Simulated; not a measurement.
# Nb4B8Ni4, r2SCAN: a self-consistent calculation at fixed positions

Program: an electronic-structure code (development build), plane waves with its own PAW datasets. The cell is disordered. It was generated, and needn't be a real material.

## Input

Lengths are in Å, energies in eV and positions fractional. Keys for the starting density, mixing and convergence are left out.

```yaml
crystal:
  lattice:
    - [5.531775, -0.126353, -1.146436]
    - [-0.971756, 5.212693, -1.15127]
    - [0.585354, -0.812677, 5.906586]
  atoms:
    - { symbol: Nb, position: [0.523924, 0.403966, 0.618346] }
    - { symbol: Nb, position: [0.274416, 0.804997, 0.706987] }
    - { symbol: Nb, position: [0.008694, 0.183129, 0.721413] }
    - { symbol: Nb, position: [0.881979, 0.804091, 0.971262] }
    - { symbol: B, position: [0.206078, 0.600858, 0.969763] }
    - { symbol: B, position: [0.518983, 0.904274, 0.058482] }
    - { symbol: B, position: [0.724672, 0.358554, 0.943557] }
    - { symbol: B, position: [0.135158, 0.355589, 0.43738] }
    - { symbol: B, position: [0.03827, 0.273323, 0.122794] }
    - { symbol: B, position: [0.654579, 0.460709, 0.29247] }
    - { symbol: B, position: [0.919269, 0.51262, 0.603458] }
    - { symbol: B, position: [0.609425, 0.022374, 0.639034] }
    - { symbol: Ni, position: [0.779054, 0.149831, 0.334435] }
    - { symbol: Ni, position: [0.350705, 0.925486, 0.344756] }
    - { symbol: Ni, position: [0.372465, 0.269291, 0.026409] }
    - { symbol: Ni, position: [0.957386, 0.738765, 0.361703] }
kpoints:
  mp_grid: { grid: [3, 4, 3], shift: [0.5, 0.5, 0.5] }
magnetization:
  spin_polarized: false
scf:
  occupations: { method: fermi_dirac, width: 0.014 }
  lower_state_search: "off"
hamiltonian:
  pseudopotentials: { kind: paw }
  xc: r2scan
basis:
  ecutwfc: 500
```

## Result

- Free energy: -42881.8743 eV per cell, -2680.1171 eV per atom (its zero depends on the PAW datasets)
- Energy extrapolated to zero smearing: -42881.8712 eV per cell
- Valence electrons: 148
- k-points at the start of the run: 18
- Spin: not polarised

Electrons near each atom are the smooth valence density's integral over a sphere (radii in Å: Nb 1.40, B 1.15, Ni 1.38). The spheres may overlap, only waves up to 11 Å⁻¹ are summed, and the values aren't ionic charges.

| Atom | Electrons |
|---|---|
| Nb 1 | 11.86 |
| Nb 2 | 12.04 |
| Nb 3 | 12.05 |
| Nb 4 | 11.75 |
| B 5 | 2.90 |
| B 6 | 2.96 |
| B 7 | 2.90 |
| B 8 | 3.23 |
| B 9 | 2.97 |
| B 10 | 2.95 |
| B 11 | 3.39 |
| B 12 | 3.01 |
| Ni 13 | 18.79 |
| Ni 14 | 18.16 |
| Ni 15 | 18.31 |
| Ni 16 | 18.19 |

Long-wave Fourier components of the smooth valence density, as its integral over the cell times exp(-iG·r), in electrons:

| h k l | d, Å | Re | Im |
|---|---|---|---|
| 0 0 1 | 5.515 | -11.8 | -14.6 |
| 1 0 0 | 5.503 | 4.60 | -4.22 |
| 0 1 0 | 4.962 | 18.0 | -5.42 |
| 0 1 -1 | 4.673 | -10.4 | 4.74 |
| 1 0 -1 | 4.274 | -16.2 | -5.71 |
| 1 -1 0 | 4.128 | -5.69 | -21.2 |
| 1 -1 1 | 3.651 | 15.6 | 13.2 |
| 1 0 1 | 3.603 | 2.84 | -9.42 |
| 1 1 -1 | 3.479 | -28.7 | 4.27 |
| 1 1 0 | 3.359 | 7.00 | 14.1 |
| 0 1 1 | 3.143 | -2.07 | -24.3 |
| 1 -1 -1 | 3.042 | 31.2 | -13.4 |
| 0 1 -2 | 2.927 | 4.73 | -25.0 |
| 0 0 2 | 2.758 | -3.00 | 21.3 |

This state isn't known to be the ground state.
